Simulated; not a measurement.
# Re2Zr6, PBE +U: a self-consistent calculation at fixed positions

Program: an electronic-structure code (development build), plane waves with its own PAW datasets. The cell is a known structure type with other elements put in, at an estimated volume. It was generated, and needn't be a real material.

## Input

Lengths are in Å, energies in eV and positions fractional. Keys for the starting density, mixing and convergence are left out.

```yaml
crystal:
  lattice:
    - [3.056819, 5.294564, 0.0]
    - [-3.056819, 5.294564, 0.0]
    - [0.0, 0.0, 5.649566]
  atoms:
    - { symbol: Re, position: [0.3333, 0.3334, 0.25], spin: 2, spin_axis: [-0.86516, 0.47366, -0.16478] }
    - { symbol: Re, position: [0.6666, 0.6667, 0.75], spin: 2, spin_axis: [0.46218, -0.07258, -0.88381] }
    - { symbol: Zr, position: [0.3333, 0.6667, 0.0] }
    - { symbol: Zr, position: [0.3333, 0.0, 0.5] }
    - { symbol: Zr, position: [0.0, 0.3333, 0.0] }
    - { symbol: Zr, position: [0.6667, 0.3333, 0.5] }
    - { symbol: Zr, position: [0.6667, 0.0, 0.0] }
    - { symbol: Zr, position: [0.0, 0.6667, 0.5] }
kpoints:
  mp_grid: { grid: [4, 4, 3], shift: [0.0, 0.0, 0.0] }
magnetization:
  noncollinear: true
  spin_orbit: false
scf:
  occupations: { method: cold, width: 0.2172 }
hamiltonian:
  pseudopotentials: { kind: paw }
  xc: pbe
  hubbard:
    projectors: all-electron-ortho-atomic
    sites: [{ species: Re, l: d, u_eff: 1.12 }]
basis:
  ecutwfc: 420
```

## Result

- Free energy: -46832.2157 eV per cell, -5854.0270 eV per atom (its zero depends on the PAW datasets)
- Energy extrapolated to zero smearing: -46832.2116 eV per cell
- Valence electrons: 102
- k-points at the start of the run: 48
- Spin: spinor wavefunctions, with every site's spin moment under 0.01 μB

Electrons near each atom are the smooth valence density's integral over a sphere (radii in Å: Re 1.40, Zr 1.40). The spheres may overlap, only waves up to 11 Å⁻¹ are summed, and the values aren't ionic charges.

| Atom | Electrons |
|---|---|
| Re 1 | 14.54 |
| Re 2 | 14.54 |
| Zr 3 | 10.24 |
| Zr 4 | 10.24 |
| Zr 5 | 10.24 |
| Zr 6 | 10.24 |
| Zr 7 | 10.24 |
| Zr 8 | 10.24 |

Eigenvalues of the Hubbard occupation matrices (spin and orbital together):

- Re 1 5d: 0.58 0.58 0.58 0.58 0.60 0.60 0.70 0.70 0.70 0.70
- Re 2 5d: 0.58 0.58 0.58 0.58 0.60 0.60 0.70 0.70 0.70 0.70

Long-wave Fourier components of the smooth valence density, as its integral over the cell times exp(-iG·r), in electrons:

| h k l | d, Å | Re | Im |
|---|---|---|---|
| 0 1 0 | 5.295 | -12.4 | 0.00 |
| 1 0 0 | 5.295 | -12.4 | 0.00 |
| 1 1 0 | 5.295 | -12.4 | 0.00 |
| 0 1 1 | 3.863 | -18.1 | 0.01 |
| 0 1 -1 | 3.863 | 18.1 | -0.01 |
| 1 0 1 | 3.863 | -18.1 | -0.01 |
| 1 0 -1 | 3.863 | 18.1 | 0.01 |
| 1 1 1 | 3.863 | 18.1 | 0.00 |
| 1 1 -1 | 3.863 | -18.1 | 0.00 |
| 1 -1 0 | 3.057 | -1.02 | 0.01 |
| 1 2 0 | 3.057 | -1.02 | -0.01 |
| 2 1 0 | 3.057 | -1.02 | 0.01 |
| 0 0 2 | 2.825 | 17.3 | 0.00 |
| 1 -1 1 | 2.688 | 0.00 | 26.7 |

This state isn't known to be the ground state.
